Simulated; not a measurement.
# Sn3Sb3, BLYP: a self-consistent calculation at fixed positions

Program: an electronic-structure code (development build), plane waves with its own PAW datasets. The cell is a slab in vacuum. It was generated, and needn't be a real material.

## Input

Lengths are in Å, energies in eV and positions fractional. Keys for the starting density, mixing and convergence are left out.

```yaml
crystal:
  lattice:
    - [4.39144, 0.0, 0.0]
    - [-0.013338, -4.405943, 0.0]
    - [0.0, 0.0, 20.694187]
  atoms:
    - { symbol: Sn, position: [0.787068, 0.290021, 0.082231] }
    - { symbol: Sn, position: [0.226282, 0.793259, 0.223857] }
    - { symbol: Sn, position: [0.760301, 0.211602, 0.359667] }
    - { symbol: Sb, position: [0.289747, 0.714751, 0.0712] }
    - { symbol: Sb, position: [0.791821, 0.250897, 0.208873] }
    - { symbol: Sb, position: [0.32755, 0.732296, 0.361973] }
kpoints:
  mp_grid: { grid: [4, 4, 1], shift: [0.0, 0.5, 0.0] }
magnetization:
  spin_polarized: false
scf:
  occupations: { method: cold, width: 0.2616 }
  lower_state_search: "off"
hamiltonian:
  pseudopotentials: { kind: paw }
  xc: blyp
basis:
  ecutwfc: 420
```

## Result

- Free energy: -37623.9675 eV per cell, -6270.6612 eV per atom (its zero depends on the PAW datasets)
- Energy extrapolated to zero smearing: -37623.9810 eV per cell
- Valence electrons: 87
- k-points at the start of the run: 8
- Spin: not polarised

Electrons near each atom are the smooth valence density's integral over a sphere (radii in Å: Sn 1.40, Sb 1.40). The spheres may overlap, only waves up to 11 Å⁻¹ are summed, and the values aren't ionic charges.

| Atom | Electrons |
|---|---|
| Sn 1 | 12.29 |
| Sn 2 | 12.23 |
| Sn 3 | 12.17 |
| Sb 4 | 13.07 |
| Sb 5 | 13.25 |
| Sb 6 | 13.11 |

Long-wave Fourier components of the smooth valence density, as its integral over the cell times exp(-iG·r), in electrons:

| h k l | d, Å | Re | Im |
|---|---|---|---|
| 0 0 1 | 20.694 | 13.0 | -63.0 |
| 0 0 2 | 10.347 | -14.0 | -6.73 |
| 0 0 3 | 6.898 | 10.4 | -17.6 |
| 0 0 4 | 5.173 | -14.9 | -12.6 |
| 0 1 0 | 4.406 | -1.11 | 0.81 |
| 1 0 0 | 4.391 | -0.52 | 0.15 |
| 0 1 1 | 4.309 | -5.27 | -2.25 |
| 0 1 -1 | 4.309 | -4.30 | 0.35 |
| 1 0 1 | 4.296 | 4.58 | -0.93 |
| 1 0 -1 | 4.296 | 2.49 | 0.74 |
| 0 0 5 | 4.139 | 9.74 | -4.07 |
| 0 1 2 | 4.054 | -9.03 | 6.48 |
| 0 1 -2 | 4.054 | -2.03 | -2.21 |
| 1 0 2 | 4.042 | -1.83 | -7.91 |

This state isn't known to be the ground state.
